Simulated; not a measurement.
# WFeBa2O6, BLYP: a self-consistent calculation at fixed positions

Program: an electronic-structure code (development build), plane waves with its own PAW datasets. The cell is strained, with displaced atoms. It was generated, and needn't be a real material.

## Input

Lengths are in Å, energies in eV and positions fractional. Keys for the starting density, mixing and convergence are left out.

```yaml
crystal:
  lattice:
    - [-2.830943, 2.83513, 3.992603]
    - [2.824113, -2.822747, 3.978994]
    - [2.829786, 2.821589, -3.983832]
  atoms:
    - { symbol: W, position: [0.993239, 0.987348, 0.996156] }
    - { symbol: Fe, position: [0.485132, 0.500307, 0.98071] }
    - { symbol: Ba, position: [0.752409, 0.237976, 0.491276] }
    - { symbol: Ba, position: [0.250396, 0.730049, 0.51164] }
    - { symbol: O, position: [0.269855, 0.275052, 0.491282] }
    - { symbol: O, position: [0.228736, 0.729784, 0.959424] }
    - { symbol: O, position: [0.743673, 0.773106, 0.504826] }
    - { symbol: O, position: [0.748004, 0.234232, 0.987759] }
    - { symbol: O, position: [0.251828, 0.224681, 0.020194] }
    - { symbol: O, position: [0.761866, 0.76926, 0.000975] }
kpoints:
  mp_grid: { grid: [4, 4, 5], shift: [0.0, 0.5, 0.5] }
magnetization:
  spin_polarized: false
scf:
  occupations: { method: fermi_dirac }
  lower_state_search: "off"
hamiltonian:
  pseudopotentials: { kind: paw }
  xc: blyp
basis:
  ecutwfc: 420
```

## Result

- Free energy: -30257.7667 eV per cell, -3025.7767 eV per atom (its zero depends on the PAW datasets)
- Energy extrapolated to zero smearing: -30257.7540 eV per cell
- Valence electrons: 86
- k-points at the start of the run: 40
- Spin: not polarised

Electrons near each atom are the smooth valence density's integral over a sphere (radii in Å: W 1.40, Fe 1.40, Ba 1.40, O 0.95). The spheres may overlap, only waves up to 11 Å⁻¹ are summed, and the values aren't ionic charges.

| Atom | Electrons |
|---|---|
| W 1 | 13.51 |
| Fe 2 | 15.92 |
| Ba 3 | 7.45 |
| Ba 4 | 7.48 |
| O 5 | 5.76 |
| O 6 | 5.77 |
| O 7 | 5.74 |
| O 8 | 5.73 |
| O 9 | 5.78 |
| O 10 | 5.83 |

Long-wave Fourier components of the smooth valence density, as its integral over the cell times exp(-iG·r), in electrons:

| h k l | d, Å | Re | Im |
|---|---|---|---|
| 1 0 0 | 4.620 | -3.24 | -0.79 |
| 1 0 -1 | 4.615 | -2.29 | 0.51 |
| 0 1 0 | 4.608 | -2.51 | 0.77 |
| 0 1 -1 | 4.606 | 1.16 | 2.31 |
| 1 -1 0 | 4.000 | 21.8 | 2.95 |
| 0 0 1 | 3.998 | 21.6 | 2.78 |
| 1 1 -1 | 3.986 | 22.0 | -2.87 |
| 1 -1 1 | 2.828 | 14.8 | -1.67 |
| 2 0 -1 | 2.828 | 14.9 | 0.60 |
| 1 -1 -1 | 2.827 | 15.3 | -0.32 |
| 1 1 0 | 2.824 | 15.1 | 5.87 |
| 1 1 -2 | 2.821 | 15.4 | -0.81 |
| 0 2 -1 | 2.818 | 14.9 | -3.30 |
| 2 -1 0 | 2.414 | -6.86 | -1.89 |

This state isn't known to be the ground state.
